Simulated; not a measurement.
# RhSe2, PBE: a self-consistent calculation at fixed positions

Program: an electronic-structure code (development build), plane waves with its own PAW datasets. The cell is a known structure type with other elements put in, then strained and with its atoms displaced. It was generated, and needn't be a real material.

## Input

Lengths are in Å, energies in eV and positions fractional. Keys for the starting density, mixing and convergence are left out.

```yaml
crystal:
  lattice:
    - [1.669806, 2.926327, 0.008706]
    - [-1.68376, 2.934383, 0.007979]
    - [0.005987, -1.93588, 6.193213]
  atoms:
    - { symbol: Rh, position: [0.998053, 0.977825, 0.995501] }
    - { symbol: Se, position: [0.234784, 0.319491, 0.732863] }
    - { symbol: Se, position: [0.707779, 0.746931, 0.229829] }
kpoints:
  mp_grid: { grid: [6, 6, 3], shift: [0.0, 0.0, 0.5] }
magnetization:
  spin_polarized: false
scf:
  occupations: { method: fermi_dirac }
  lower_state_search: "off"
hamiltonian:
  pseudopotentials: { kind: paw }
  xc: pbe
basis:
  ecutwfc: 420
```

## Result

- Free energy: -17341.5903 eV per cell, -5780.5301 eV per atom (its zero depends on the PAW datasets)
- Energy extrapolated to zero smearing: -17341.5603 eV per cell
- Valence electrons: 49
- k-points at the start of the run: 56
- Spin: not polarised

Electrons near each atom are the smooth valence density's integral over a sphere (radii in Å: Rh 1.40, Se 1.40). The spheres may overlap, only waves up to 11 Å⁻¹ are summed, and the values aren't ionic charges.

| Atom | Electrons |
|---|---|
| Rh 1 | 16.53 |
| Se 2 | 14.99 |
| Se 3 | 15.12 |

Long-wave Fourier components of the smooth valence density, as its integral over the cell times exp(-iG·r), in electrons:

| h k l | d, Å | Re | Im |
|---|---|---|---|
| 0 0 1 | 6.199 | 15.3 | 0.47 |
| 0 0 2 | 3.099 | -10.5 | -4.54 |
| 1 1 -1 | 2.892 | 16.5 | 0.36 |
| 0 1 0 | 2.883 | 5.56 | 2.44 |
| 1 0 0 | 2.871 | 8.54 | -0.19 |
| 1 1 0 | 2.799 | -9.76 | 2.08 |
| 0 1 -1 | 2.781 | -9.16 | 7.60 |
| 1 0 -1 | 2.770 | -10.5 | -1.46 |
| 0 1 1 | 2.473 | 26.9 | -0.18 |
| 1 1 -2 | 2.473 | 26.2 | -3.79 |
| 1 0 1 | 2.467 | 26.7 | 5.79 |
| 1 1 1 | 2.308 | 2.40 | 0.97 |
| 0 1 -2 | 2.292 | 11.4 | -0.86 |
| 1 0 -2 | 2.286 | 9.21 | -0.43 |

This state isn't known to be the ground state.
